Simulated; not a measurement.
# Au2Tl2Cl8, r2SCAN: a self-consistent calculation at fixed positions

Program: an electronic-structure code (development build), plane waves with its own PAW datasets. The cell is a slab in vacuum. It was generated, and needn't be a real material.

## Input

Lengths are in Å, energies in eV and positions fractional. Keys for the starting density, mixing and convergence are left out.

```yaml
crystal:
  lattice:
    - [9.662495, 0.0, 0.0]
    - [0.121962, 6.026847, 0.0]
    - [0.0, 0.0, 22.38955742]
  atoms:
    - { symbol: Au, position: [0.557154, 0.756678, 0.48532598] }
    - { symbol: Au, position: [0.070852, 0.260355, 0.47977844] }
    - { symbol: Tl, position: [0.880826, 0.70385, 0.62035873] }
    - { symbol: Tl, position: [0.388885, 0.274779, 0.62015682] }
    - { symbol: Cl, position: [0.574584, 0.769596, 0.38346183] }
    - { symbol: Cl, position: [0.04651, 0.221369, 0.59042317] }
    - { symbol: Cl, position: [0.545658, 0.767354, 0.58513049] }
    - { symbol: Cl, position: [0.087155, 0.300209, 0.37964127] }
    - { symbol: Cl, position: [0.724651, 0.45929, 0.49280656] }
    - { symbol: Cl, position: [0.903097, 0.959558, 0.47024814] }
    - { symbol: Cl, position: [0.405823, 0.050652, 0.46951002] }
    - { symbol: Cl, position: [0.208093, 0.565296, 0.48977544] }
kpoints:
  mp_grid: { grid: [2, 3, 1], shift: [0.5, 0.5, 0.0] }
magnetization:
  spin_polarized: false
scf:
  occupations: { method: fermi_dirac }
  lower_state_search: "off"
hamiltonian:
  pseudopotentials: { kind: paw }
  xc: r2scan
efield:
  axis: 3
  dipole_correction: true
  amplitude: -0.07
basis:
  ecutwfc: 500
```

## Result

- Free energy: -57918.1976 eV per cell, -4826.5165 eV per atom (its zero depends on the PAW datasets)
- Energy extrapolated to zero smearing: -57918.1959 eV per cell
- Valence electrons: 120
- k-points at the start of the run: 3
- Spin: not polarised

Electrons near each atom are the smooth valence density's integral over a sphere (radii in Å: Au 1.40, Tl 1.40, Cl 1.28). The spheres may overlap, only waves up to 11 Å⁻¹ are summed, and the values aren't ionic charges.

| Atom | Electrons |
|---|---|
| Au 1 | 17.98 |
| Au 2 | 17.81 |
| Tl 3 | 11.05 |
| Tl 4 | 11.05 |
| Cl 5 | 6.16 |
| Cl 6 | 6.17 |
| Cl 7 | 6.30 |
| Cl 8 | 6.16 |
| Cl 9 | 6.14 |
| Cl 10 | 6.10 |
| Cl 11 | 6.18 |
| Cl 12 | 6.18 |

Long-wave Fourier components of the smooth valence density, as the integral over the cell of the density times exp(-iG·r), in electrons:

| h k l | d, Å | Re | Im |
|---|---|---|---|
| 0 0 1 | 22.390 | -105 | 7.66 |
| 0 0 2 | 11.195 | 70.0 | -8.52 |
| 1 0 0 | 9.661 | -0.60 | -1.17 |
| 1 0 1 | 8.870 | -0.39 | 0.54 |
| 1 0 -1 | 8.870 | 1.78 | 1.54 |
| 0 0 3 | 7.463 | -32.4 | 0.18 |
| 1 0 2 | 7.314 | 0.84 | 0.21 |
| 1 0 -2 | 7.314 | -2.61 | -1.67 |
| 0 1 0 | 6.027 | -4.26 | 0.53 |
| 1 0 3 | 5.906 | -0.82 | -0.91 |
| 1 0 -3 | 5.906 | 2.76 | 1.74 |
| 0 1 1 | 5.820 | 2.96 | -3.76 |
| 0 1 -1 | 5.820 | 3.20 | 2.20 |
| 0 0 4 | 5.597 | 9.77 | 14.1 |

This state isn't known to be the ground state.
